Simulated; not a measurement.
# P2Na6, BLYP: a self-consistent calculation at fixed positions

Program: an electronic-structure code (development build), plane waves with its own PAW datasets. The cell is a known structure type with other elements put in, at an estimated volume, with no exact symmetry. It was generated, and needn't be a real material.

## Input

Lengths are in Å, energies in eV and positions fractional. Keys for the starting density, mixing and convergence are left out.

```yaml
crystal:
  lattice:
    - [4.95141837, -0.01152998, 0.01966721]
    - [-2.48569375, 4.21347701, -0.00172617]
    - [0.03472004, 0.01652772, 8.89897393]
  atoms:
    - { symbol: P, position: [0.259869, 0.690747, 0.234538] }
    - { symbol: P, position: [0.67876, 0.376264, 0.762447] }
    - { symbol: Na, position: [0.922498, 0.044925, 0.238849] }
    - { symbol: Na, position: [0.063616, 0.052384, 0.747963] }
    - { symbol: Na, position: [0.326115, 0.643486, 0.565417] }
    - { symbol: Na, position: [0.645979, 0.360052, 0.133197] }
    - { symbol: Na, position: [0.260115, 0.60933, 0.959164] }
    - { symbol: Na, position: [0.676539, 0.328378, 0.416608] }
kpoints:
  mp_grid: { grid: [4, 4, 2], shift: [0.5, 0.5, 0.5] }
magnetization:
  spin_polarized: false
scf:
  occupations: { method: fermi_dirac }
  lower_state_search: "off"
hamiltonian:
  pseudopotentials: { kind: paw }
  xc: blyp
basis:
  ecutwfc: 420
```

## Result

- Free energy: -10458.2023 eV per cell, -1307.2753 eV per atom (its zero depends on the PAW datasets)
- Energy extrapolated to zero smearing: -10458.2008 eV per cell
- Valence electrons: 64
- k-points at the start of the run: 16
- Spin: not polarised

Electrons near each atom are the smooth valence density's integral over a sphere (radii in Å: P 1.39, Na 1.40). The spheres may overlap, only waves up to 11 Å⁻¹ are summed, and the values aren't ionic charges.

| Atom | Electrons |
|---|---|
| P 1 | 4.47 |
| P 2 | 4.29 |
| Na 3 | 8.40 |
| Na 4 | 8.38 |
| Na 5 | 8.27 |
| Na 6 | 8.36 |
| Na 7 | 8.38 |
| Na 8 | 8.31 |

Long-wave Fourier components of the smooth valence density, as its integral over the cell times exp(-iG·r), in electrons:

| h k l | d, Å | Re | Im |
|---|---|---|---|
| 0 0 1 | 8.899 | 0.08 | -4.88 |
| 0 0 2 | 4.449 | -7.29 | -4.20 |
| 1 -1 0 | 4.276 | -4.77 | 2.43 |
| 1 0 0 | 4.259 | 0.03 | -1.26 |
| 0 1 0 | 4.208 | -8.02 | -5.38 |
| 1 -1 1 | 3.862 | -1.70 | 5.13 |
| 1 0 1 | 3.854 | 15.3 | -0.03 |
| 1 -1 -1 | 3.847 | 3.97 | -4.52 |
| 1 0 -1 | 3.828 | -9.91 | -5.33 |
| 0 1 1 | 3.809 | -7.03 | 1.91 |
| 0 1 -1 | 3.798 | 4.49 | 0.12 |
| 1 -1 2 | 3.091 | -15.2 | 1.26 |
| 1 0 2 | 3.090 | -16.0 | -5.29 |
| 1 -1 -2 | 3.076 | -17.4 | 6.00 |

This state isn't known to be the ground state.
